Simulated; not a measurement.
# O4Li2Cr2, PBE +U: a self-consistent calculation at fixed positions

Program: an electronic-structure code (development build), plane waves with its own PAW datasets. The cell is a slab in vacuum. It was generated, and needn't be a real material.

## Input

Lengths are in Å, energies in eV and positions fractional. Keys for the starting density, mixing and convergence are left out.

```yaml
crystal:
  lattice:
    - [5.167921, 0.0, 0.0]
    - [0.025442, 2.969727, 0.0]
    - [0.0, 0.0, 20.42900596]
  atoms:
    - { symbol: O, position: [0.611775, 0.883646, 0.47166998] }
    - { symbol: O, position: [0.443435, 0.403032, 0.58392493] }
    - { symbol: O, position: [0.167703, 0.362805, 0.47092024] }
    - { symbol: O, position: [0.999607, 0.84746, 0.58049674] }
    - { symbol: Li, position: [0.984872, 0.860436, 0.41607507] }
    - { symbol: Li, position: [0.803631, 0.329802, 0.52594252] }
    - { symbol: Cr, position: [0.424342, 0.370041, 0.41757706], spin: 3.0 }
    - { symbol: Cr, position: [0.275395, 0.817947, 0.52802642], spin: 3.0 }
kpoints:
  mp_grid: { grid: [4, 6, 1], shift: [0.5, 0.5, 0.0] }
magnetization:
  spin_polarized: true
scf:
  occupations: { method: fermi_dirac }
hamiltonian:
  pseudopotentials: { kind: paw }
  xc: pbe
  hubbard:
    sites: [{ species: Cr, l: d, u_eff: 4.89 }]
    projectors: all-electron-ortho-atomic
efield:
  axis: 3
  dipole_correction: true
  amplitude: 0.152
basis:
  ecutwfc: 420
```

## Result

- Free energy: -9426.8990 eV per cell, -1178.3624 eV per atom (its zero depends on the PAW datasets)
- Energy extrapolated to zero smearing: -9426.8408 eV per cell
- Valence electrons: 58
- k-points at the start of the run: 12
- Spin: collinear
- Total spin moment of the cell: about 5.5 μB

Electrons near each atom are the smooth valence density's integral over a sphere (radii in Å: O 0.95, Li 1.40, Cr 1.40). The spheres may overlap, only waves up to 11 Å⁻¹ are summed, and the values aren't ionic charges. The spin moments are the program's own, from other spheres that don't overlap.

| Atom | Electrons | Spin moment, μB |
|---|---|---|
| O 1 | 5.68 | -0.03 |
| O 2 | 5.45 | -0.56 |
| O 3 | 5.92 | -0.03 |
| O 4 | 5.49 | -0.56 |
| Li 5 | 2.93 | 0.02 |
| Li 6 | 3.28 | 0.00 |
| Cr 7 | 13.94 | 2.62 |
| Cr 8 | 14.47 | 2.06 |

Long-wave Fourier components of the smooth valence density, as the integral over the cell of the density times exp(-iG·r), in electrons:

| h k l | d, Å | Re | Im |
|---|---|---|---|
| 0 0 1 | 20.429 | -53.2 | -1.59 |
| 0 0 2 | 10.214 | 40.3 | 2.38 |
| 0 0 3 | 6.810 | -23.4 | -2.13 |
| 1 0 0 | 5.168 | -10.5 | -17.7 |
| 0 0 4 | 5.107 | 7.08 | 1.10 |
| 1 0 1 | 5.010 | 8.98 | 20.6 |
| 1 0 -1 | 5.010 | 9.57 | 12.3 |
| 1 0 2 | 4.611 | -5.94 | -20.1 |
| 1 0 -2 | 4.611 | -6.23 | -5.89 |
| 1 0 3 | 4.117 | 2.61 | 16.5 |
| 1 0 -3 | 4.117 | 1.26 | 0.26 |
| 0 0 5 | 4.086 | 4.95 | 0.30 |
| 1 0 4 | 3.633 | -0.20 | -10.9 |
| 1 0 -4 | 3.633 | 3.97 | 3.23 |

This state isn't known to be the ground state.
